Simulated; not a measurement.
# Ti2Cl2O2, r2SCAN +U with spin-orbit coupling: a self-consistent calculation at fixed positions

Program: an electronic-structure code (development build), plane waves with its own PAW datasets. The cell matches entry 1538554 of the Crystallography Open Database, at 1.041 times its volume per atom.

## Input

Lengths are in Å, energies in eV and positions fractional. Keys for the starting density, mixing and convergence are left out.

```yaml
crystal:
  lattice:
    - [3.841524, 0.0, 0.0]
    - [0.0, 3.42595, 0.0]
    - [0.0, 0.0, 8.139166]
  atoms:
    - { symbol: Ti, position: [0.0, 0.5, 0.122], spin: 1, spin_axis: [0.0, 0.0, 1.0] }
    - { symbol: Ti, position: [0.5, 0.0, 0.878], spin: 1, spin_axis: [0.0, 0.0, 1.0] }
    - { symbol: Cl, position: [0.0, 0.0, 0.32] }
    - { symbol: Cl, position: [0.5, 0.5, 0.68] }
    - { symbol: O, position: [0.0, 0.0, 0.935] }
    - { symbol: O, position: [0.5, 0.5, 0.065] }
kpoints:
  mp_grid: { grid: [5, 5, 3], shift: [0.5, 0.0, 0.0] }
magnetization:
  noncollinear: true
  spin_orbit: true
scf:
  occupations: { method: fermi_dirac }
hamiltonian:
  pseudopotentials: { kind: paw_fr }
  xc: r2scan
  hubbard:
    projectors: all-electron-ortho-atomic
    sites: [{ species: Ti, l: d, u: 6.8, j: 0.5 }]
basis:
  ecutwfc: 500
```

## Result

- Free energy: -8314.2252 eV per cell, -1385.7042 eV per atom (its zero depends on the PAW datasets)
- Energy extrapolated to zero smearing: -8314.2252 eV per cell
- Valence electrons: 50
- k-points at the start of the run: 18
- Spin: spinor wavefunctions
- Total spin moment of the cell: about (0.0, 0.0, 2.0) μB

Electrons near each atom are the smooth valence density's integral over a sphere (radii in Å: Ti 1.40, Cl 1.28, O 0.95). The spheres may overlap, only waves up to 11 Å⁻¹ are summed, and the values aren't ionic charges. The spin moments are the program's own, under a smooth weight round each atom that overlaps its neighbours', so an atom can show some of a neighbour's spin and they needn't add up to the total.

| Atom | Electrons | Spin moment (x, y, z), μB |
|---|---|---|
| Ti 1 | 11.08 | 0.00, 0.00, 0.82 |
| Ti 2 | 11.08 | 0.00, 0.00, 0.82 |
| Cl 3 | 6.37 | 0.00, 0.00, 0.04 |
| Cl 4 | 6.37 | 0.00, 0.00, 0.04 |
| O 5 | 5.83 | 0.00, 0.00, 0.07 |
| O 6 | 5.83 | 0.00, 0.00, 0.07 |

Eigenvalues of the Hubbard occupation matrices (spin and orbital together):

- Ti 1 3d: 0.04 0.08 0.09 0.09 0.10 0.16 0.16 0.21 0.25 0.99
- Ti 2 3d: 0.04 0.08 0.09 0.09 0.10 0.16 0.16 0.21 0.25 0.99

Long-wave Fourier components of the smooth valence density, as its integral over the cell times exp(-iG·r), in electrons:

| h k l | d, Å | Re | Im |
|---|---|---|---|
| 0 0 1 | 8.139 | 20.9 | 0.00 |
| 0 0 2 | 4.070 | 1.62 | 0.00 |
| 1 0 1 | 3.474 | 0.00 | -14.7 |
| 1 0 -1 | 3.474 | 0.00 | 14.7 |
| 0 1 1 | 3.158 | 0.00 | 7.02 |
| 0 1 -1 | 3.158 | 0.00 | -7.02 |
| 1 0 2 | 2.793 | 0.00 | -2.42 |
| 1 0 -2 | 2.793 | 0.00 | 2.42 |
| 0 0 3 | 2.713 | -0.06 | 0.00 |
| 0 1 2 | 2.621 | 0.00 | 23.1 |
| 0 1 -2 | 2.621 | 0.00 | -23.1 |
| 1 1 0 | 2.557 | 0.96 | 0.00 |
| 1 -1 0 | 2.557 | 0.96 | 0.00 |
| 1 1 1 | 2.439 | -3.54 | 0.00 |

This state isn't known to be the ground state.
